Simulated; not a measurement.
# NiF6Cs2Lu, a composed functional: a self-consistent calculation at fixed positions

Program: an electronic-structure code (development build), plane waves with its own PAW datasets. The cell is a known structure type with other elements put in, at an estimated volume. It was generated, and needn't be a real material.

## Input

Lengths are in Å, energies in eV and positions fractional. Keys for the starting density, mixing and convergence are left out.

```yaml
crystal:
  lattice:
    - [0.0, 4.50906398, 4.50906398]
    - [4.50906398, 0.0, 4.50906398]
    - [4.50906398, 4.50906398, 0.0]
  atoms:
    - { symbol: Ni, position: [0.0, 0.0, 0.0] }
    - { symbol: F, position: [0.79, 0.21, 0.21] }
    - { symbol: F, position: [0.21, 0.79, 0.21] }
    - { symbol: F, position: [0.21, 0.79, 0.79] }
    - { symbol: F, position: [0.79, 0.21, 0.79] }
    - { symbol: F, position: [0.21, 0.21, 0.79] }
    - { symbol: F, position: [0.79, 0.79, 0.21] }
    - { symbol: Cs, position: [0.25, 0.25, 0.25] }
    - { symbol: Cs, position: [0.75, 0.75, 0.75] }
    - { symbol: Lu, position: [0.5, 0.5, 0.5] }
kpoints:
  mp_grid: { grid: [4, 4, 4], shift: [0.0, 0.0, 0.0] }
magnetization:
  spin_polarized: false
scf:
  occupations: { method: fermi_dirac, width: 0.0802 }
  lower_state_search: "off"
hamiltonian:
  pseudopotentials: { kind: paw }
  xc:
    exchange: { pbe: { weight: 1.0, kappa: 1.209, mu: 0.2673 } }
    correlation: lyp
basis:
  ecutwfc: 420
```

## Result

- Free energy: -37001.4737 eV per cell, -3700.1474 eV per atom (its zero depends on the PAW datasets)
- Energy extrapolated to zero smearing: -37001.4102 eV per cell
- Valence electrons: 103
- k-points at the start of the run: 8
- Spin: not polarised

Electrons near each atom are the smooth valence density's integral over a sphere (radii in Å: Ni 1.38, F 0.96, Cs 1.40, Lu 1.40). The spheres may overlap, only waves up to 11 Å⁻¹ are summed, and the values aren't ionic charges.

| Atom | Electrons |
|---|---|
| Ni 1 | 18.62 |
| F 2 | 6.71 |
| F 3 | 6.71 |
| F 4 | 6.71 |
| F 5 | 6.71 |
| F 6 | 6.71 |
| F 7 | 6.71 |
| Cs 8 | 6.72 |
| Cs 9 | 6.72 |
| Lu 10 | 22.56 |

Long-wave Fourier components of the smooth valence density, as its integral over the cell times exp(-iG·r), in electrons:

| h k l | d, Å | Re | Im |
|---|---|---|---|
| 0 0 1 | 5.207 | 4.63 | 0.00 |
| 0 1 0 | 5.207 | 4.63 | 0.00 |
| 1 0 0 | 5.207 | 4.63 | 0.00 |
| 1 1 1 | 5.207 | 4.63 | 0.00 |
| 0 1 1 | 4.509 | 39.6 | 0.00 |
| 1 0 1 | 4.509 | 39.6 | 0.00 |
| 1 1 0 | 4.509 | 39.6 | 0.00 |
| 0 1 -1 | 3.188 | 29.7 | 0.00 |
| 1 0 -1 | 3.188 | 29.7 | 0.00 |
| 1 1 2 | 3.188 | 29.7 | 0.00 |
| 1 -1 0 | 3.188 | 29.7 | 0.00 |
| 1 2 1 | 3.188 | 29.7 | 0.00 |
| 2 1 1 | 3.188 | 29.7 | 0.00 |
| 0 1 2 | 2.719 | -5.25 | 0.00 |

This state isn't known to be the ground state.
